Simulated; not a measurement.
# SnRb2I6, PBE: a self-consistent calculation at fixed positions

Program: an electronic-structure code (development build), plane waves with its own PAW datasets. The cell is strained, with displaced atoms. It was generated, and needn't be a real material.

## Input

Lengths are in Å, energies in eV and positions fractional. Keys for the starting density, mixing and convergence are left out.

```yaml
crystal:
  lattice:
    - [0.105045, 5.857377, 6.049105]
    - [6.174169, 0.122424, 6.031726]
    - [5.967454, 5.633283, 0.329139]
  atoms:
    - { symbol: Sn, position: [0.999382, 0.004195, 0.996739] }
    - { symbol: Rb, position: [0.249854, 0.246345, 0.253834] }
    - { symbol: Rb, position: [0.752648, 0.747916, 0.752861] }
    - { symbol: I, position: [0.764684, 0.240271, 0.237128] }
    - { symbol: I, position: [0.252181, 0.752579, 0.243209] }
    - { symbol: I, position: [0.236788, 0.753934, 0.757614] }
    - { symbol: I, position: [0.755311, 0.243463, 0.757671] }
    - { symbol: I, position: [0.242233, 0.239871, 0.765478] }
    - { symbol: I, position: [0.763657, 0.755583, 0.24642] }
kpoints:
  mp_grid: { grid: [3, 3, 3], shift: [0.0, 0.5, 0.0] }
magnetization:
  spin_polarized: false
scf:
  occupations: { method: fermi_dirac }
  lower_state_search: "off"
hamiltonian:
  pseudopotentials: { kind: paw }
  xc: pbe
basis:
  ecutwfc: 420
```

## Result

- Free energy: -57643.9568 eV per cell, -6404.8841 eV per atom (its zero depends on the PAW datasets)
- Energy extrapolated to zero smearing: -57643.9471 eV per cell
- Valence electrons: 134
- k-points at the start of the run: 14
- Spin: not polarised

Electrons near each atom are the smooth valence density's integral over a sphere (radii in Å: Sn 1.40, Rb 1.40, I 1.40). The spheres may overlap, only waves up to 11 Å⁻¹ are summed, and the values aren't ionic charges.

| Atom | Electrons |
|---|---|
| Sn 1 | 12.15 |
| Rb 2 | 7.42 |
| Rb 3 | 7.42 |
| I 4 | 15.11 |
| I 5 | 15.10 |
| I 6 | 15.09 |
| I 7 | 15.12 |
| I 8 | 15.11 |
| I 9 | 15.11 |

Long-wave Fourier components of the smooth valence density, as the integral over the cell of the density times exp(-iG·r), in electrons:

| h k l | d, Å | Re | Im |
|---|---|---|---|
| 1 1 1 | 6.971 | 15.3 | -0.09 |
| 1 0 0 | 6.818 | 17.3 | -0.04 |
| 0 1 0 | 6.769 | 15.9 | -0.22 |
| 0 0 1 | 6.467 | 17.1 | 0.19 |
| 0 1 1 | 6.011 | 27.2 | -1.44 |
| 1 1 0 | 5.862 | 27.1 | -0.21 |
| 1 0 1 | 5.676 | 26.7 | 0.17 |
| 1 2 1 | 4.313 | -3.93 | -0.79 |
| 2 1 1 | 4.207 | -3.90 | 2.94 |
| 1 -1 0 | 4.168 | -3.89 | 0.68 |
| 1 0 -1 | 4.089 | -3.62 | -0.48 |
| 1 1 2 | 4.087 | -4.01 | -2.91 |
| 0 1 -1 | 3.959 | -3.83 | -1.64 |
| 1 2 2 | 3.652 | 8.62 | -0.36 |

This state isn't known to be the ground state.
